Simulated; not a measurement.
# Yb2Ir2Sn4, r2SCAN: a self-consistent calculation at fixed positions

Program: an electronic-structure code (development build), plane waves with its own PAW datasets. The cell is a known structure type with other elements put in, then strained and with its atoms displaced. It was generated, and needn't be a real material.

## Input

Lengths are in Å, energies in eV and positions fractional. Keys for the starting density, mixing and convergence are left out.

```yaml
crystal:
  lattice:
    - [4.473796, -0.012917, -0.015639]
    - [2.252706, -5.454938, -0.035985]
    - [0.026415, -0.038872, -7.605103]
  atoms:
    - { symbol: Yb, position: [0.428053, 0.138044, 0.733581] }
    - { symbol: Yb, position: [0.562631, 0.889559, 0.241556] }
    - { symbol: Ir, position: [0.767453, 0.571801, 0.743337] }
    - { symbol: Ir, position: [0.265231, 0.39983, 0.24235] }
    - { symbol: Sn, position: [0.141419, 0.697452, 0.945293] }
    - { symbol: Sn, position: [0.83438, 0.294054, 0.428893] }
    - { symbol: Sn, position: [0.900266, 0.284464, 0.042055] }
    - { symbol: Sn, position: [0.201339, 0.68335, 0.547659] }
kpoints:
  mp_grid: { grid: [4, 4, 3], shift: [0.5, 0.0, 0.5] }
magnetization:
  spin_polarized: false
scf:
  occupations: { method: gaussian, width: 0.1763 }
  lower_state_search: standard
hamiltonian:
  pseudopotentials: { kind: paw }
  xc: r2scan
basis:
  ecutwfc: 500
```

## Result

- Free energy: -75668.0766 eV per cell, -9458.5096 eV per atom (its zero depends on the PAW datasets)
- Energy extrapolated to zero smearing: -75668.0296 eV per cell
- Valence electrons: 138
- k-points at the start of the run: 24
- Spin: not polarised

Electrons near each atom are the smooth valence density's integral over a sphere (radii in Å: Yb 1.40, Ir 1.40, Sn 1.40). The spheres may overlap, only waves up to 11 Å⁻¹ are summed, and the values aren't ionic charges.

| Atom | Electrons |
|---|---|
| Yb 1 | 22.00 |
| Yb 2 | 22.03 |
| Ir 3 | 16.05 |
| Ir 4 | 16.14 |
| Sn 5 | 12.34 |
| Sn 6 | 12.37 |
| Sn 7 | 12.40 |
| Sn 8 | 12.34 |

Long-wave Fourier components of the smooth valence density, as its integral over the cell times exp(-iG·r), in electrons:

| h k l | d, Å | Re | Im |
|---|---|---|---|
| 0 0 1 | 7.605 | -0.40 | -0.85 |
| 0 1 0 | 5.448 | -9.18 | -5.70 |
| 0 1 1 | 4.450 | 1.25 | -3.29 |
| 0 1 -1 | 4.408 | 0.25 | 5.24 |
| 1 1 0 | 4.147 | -25.0 | 0.93 |
| 1 0 0 | 4.130 | -11.7 | -3.93 |
| 0 0 2 | 3.802 | -30.8 | -4.59 |
| 1 1 1 | 3.657 | -5.76 | -0.29 |
| 1 0 1 | 3.633 | 8.04 | 1.56 |
| 1 0 -1 | 3.626 | 5.21 | -1.89 |
| 1 1 -1 | 3.625 | -1.30 | -1.28 |
| 0 1 2 | 3.133 | -13.9 | 1.13 |
| 0 1 -2 | 3.103 | -13.4 | 6.47 |
| 1 2 0 | 2.828 | -25.5 | 3.04 |

This state isn't known to be the ground state.
